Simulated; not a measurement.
# Ca2Ti4, PBE: a self-consistent calculation at fixed positions

Program: an electronic-structure code (development build), plane waves with its own PAW datasets. The cell is a known structure type with other elements put in, at an estimated volume. It was generated, and needn't be a real material.

## Input

Lengths are in Å, energies in eV and positions fractional. Keys for the starting density, mixing and convergence are left out.

```yaml
crystal:
  lattice:
    - [-2.29019534, 3.73552539, 3.74750617]
    - [4.58039167, 0.0, 0.0]
    - [2.29019534, 3.73552539, -3.74750617]
  atoms:
    - { symbol: Ca, position: [0.302, 0.052, 0.198] }
    - { symbol: Ca, position: [0.698, 0.948, 0.802] }
    - { symbol: Ti, position: [0.274, 0.335, 0.604], spin: 1, spin_axis: [-0.39721, 0.64789, 0.64997] }
    - { symbol: Ti, position: [0.896, 0.335, 0.226], spin: 1, spin_axis: [-0.39721, 0.64789, 0.64997] }
    - { symbol: Ti, position: [0.726, 0.665, 0.396], spin: 1, spin_axis: [-0.39721, 0.64789, 0.64997] }
    - { symbol: Ti, position: [0.104, 0.665, 0.774], spin: 1, spin_axis: [-0.39721, 0.64789, 0.64997] }
kpoints:
  mp_grid: { grid: [4, 5, 4], shift: [0.0, 0.0, 0.0] }
magnetization:
  noncollinear: true
  spin_orbit: false
scf:
  occupations: { method: fermi_dirac }
hamiltonian:
  pseudopotentials: { kind: paw }
  xc: pbe
basis:
  ecutwfc: 420
```

## Result

The moments were held by a constraint that the input above leaves out: spin_locking {"lock_directions": true}.

- Free energy: -13628.1709 eV per cell, -2271.3618 eV per atom (its zero depends on the PAW datasets)
- Energy extrapolated to zero smearing: -13628.0295 eV per cell
- Valence electrons: 68
- k-points at the start of the run: 27
- Spin: spinor wavefunctions
- Total spin moment of the cell: about (-1.9, 3.1, 3.1) μB

Electrons near each atom are the smooth valence density's integral over a sphere (radii in Å: Ca 1.40, Ti 1.40). The spheres may overlap, only waves up to 11 Å⁻¹ are summed, and the values aren't ionic charges. The spin moments are the program's own, under a smooth weight round each atom that overlaps its neighbours', so an atom can show some of a neighbour's spin and they needn't add up to the total.

| Atom | Electrons | Spin moment (x, y, z), μB |
|---|---|---|
| Ca 1 | 8.61 | -0.02, 0.03, 0.03 |
| Ca 2 | 8.61 | -0.02, 0.03, 0.03 |
| Ti 3 | 10.96 | -0.33, 0.54, 0.55 |
| Ti 4 | 10.96 | -0.33, 0.54, 0.55 |
| Ti 5 | 10.96 | -0.33, 0.54, 0.55 |
| Ti 6 | 10.96 | -0.33, 0.54, 0.55 |

Long-wave Fourier components of the smooth valence density, as its integral over the cell times exp(-iG·r), in electrons:

| h k l | d, Å | Re | Im |
|---|---|---|---|
| 0 0 1 | 5.291 | -7.80 | 0.00 |
| 1 0 0 | 5.291 | 7.80 | 0.00 |
| 0 1 0 | 3.908 | -4.80 | 0.00 |
| 1 -1 -1 | 3.908 | -4.80 | 0.00 |
| 1 0 -1 | 3.748 | -5.79 | 0.00 |
| 1 0 1 | 3.736 | 11.2 | 0.00 |
| 1 1 0 | 2.704 | -14.9 | 0.00 |
| 0 1 -1 | 2.704 | 14.9 | 0.00 |
| 1 -1 -2 | 2.704 | 14.9 | 0.00 |
| 2 -1 -1 | 2.704 | -14.9 | 0.00 |
| 0 1 2 | 2.700 | -19.4 | 0.00 |
| 1 1 1 | 2.700 | -19.4 | 0.00 |
| 1 -1 1 | 2.700 | -19.4 | 0.00 |
| 2 -1 0 | 2.700 | -19.4 | 0.00 |
